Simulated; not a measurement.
# Zn12Sc, PBE: a self-consistent calculation at fixed positions

Program: an electronic-structure code (development build), plane waves with its own PAW datasets. The cell is disordered. It was generated, and needn't be a real material.

## Input

Lengths are in Å, energies in eV and positions fractional. Keys for the starting density, mixing and convergence are left out.

```yaml
crystal:
  lattice:
    - [6.820682, -0.619744, 0.187375]
    - [-0.868945, 5.500019, -0.603545]
    - [0.730139, -0.496206, 6.123504]
  atoms:
    - { symbol: Zn, position: [0.644391, 0.891631, 0.436599] }
    - { symbol: Zn, position: [0.488897, 0.570496, 0.67826] }
    - { symbol: Zn, position: [0.01812, 0.225695, 0.459874] }
    - { symbol: Zn, position: [0.707459, 0.090422, 0.102708] }
    - { symbol: Sc, position: [0.129572, 0.291486, 0.004796] }
    - { symbol: Zn, position: [0.871731, 0.914063, 0.726263] }
    - { symbol: Zn, position: [0.326826, 0.927324, 0.07764] }
    - { symbol: Zn, position: [0.950432, 0.708569, 0.254987] }
    - { symbol: Zn, position: [0.578234, 0.604424, 0.068733] }
    - { symbol: Zn, position: [0.358105, 0.125591, 0.483203] }
    - { symbol: Zn, position: [0.123898, 0.668988, 0.764699] }
    - { symbol: Zn, position: [0.284376, 0.65075, 0.369215] }
    - { symbol: Zn, position: [0.596124, 0.210985, 0.781873] }
kpoints:
  mp_grid: { grid: [3, 4, 3], shift: [0.0, 0.0, 0.0] }
magnetization:
  spin_polarized: false
scf:
  occupations: { method: fermi_dirac }
  lower_state_search: "off"
hamiltonian:
  pseudopotentials: { kind: paw }
  xc: pbe
basis:
  ecutwfc: 420
```

## Result

- Free energy: -41963.1391 eV per cell, -3227.9338 eV per atom (its zero depends on the PAW datasets)
- Energy extrapolated to zero smearing: -41963.0498 eV per cell
- Valence electrons: 155
- k-points at the start of the run: 19
- Spin: not polarised

Electrons near each atom are the smooth valence density's integral over a sphere (radii in Å: Zn 1.40, Sc 1.40). The spheres may overlap, only waves up to 11 Å⁻¹ are summed, and the values aren't ionic charges.

| Atom | Electrons |
|---|---|
| Zn 1 | 11.62 |
| Zn 2 | 11.38 |
| Zn 3 | 11.21 |
| Zn 4 | 11.37 |
| Sc 5 | 9.41 |
| Zn 6 | 11.34 |
| Zn 7 | 11.36 |
| Zn 8 | 11.13 |
| Zn 9 | 11.33 |
| Zn 10 | 11.36 |
| Zn 11 | 11.28 |
| Zn 12 | 11.50 |
| Zn 13 | 11.34 |

Long-wave Fourier components of the smooth valence density, as its integral over the cell times exp(-iG·r), in electrons:

| h k l | d, Å | Re | Im |
|---|---|---|---|
| 1 0 0 | 6.602 | -10.4 | -3.69 |
| 0 0 1 | 6.022 | -4.76 | -1.33 |
| 0 1 0 | 5.346 | 12.9 | 13.2 |
| 1 0 1 | 4.707 | -6.61 | 2.85 |
| 1 -1 0 | 4.697 | -2.34 | 15.0 |
| 0 1 -1 | 4.395 | -11.3 | 3.73 |
| 1 0 -1 | 4.229 | 0.96 | 9.13 |
| 1 -1 1 | 4.199 | -1.57 | -1.00 |
| 1 1 0 | 3.765 | 1.93 | 14.5 |
| 0 1 1 | 3.692 | 4.10 | -6.04 |
| 1 -1 -1 | 3.351 | -10.8 | -15.5 |
| 2 0 0 | 3.301 | 7.31 | -11.5 |
| 1 1 -1 | 3.284 | 23.5 | -19.0 |
| 2 -1 0 | 3.138 | -9.45 | 16.5 |

This state isn't known to be the ground state.
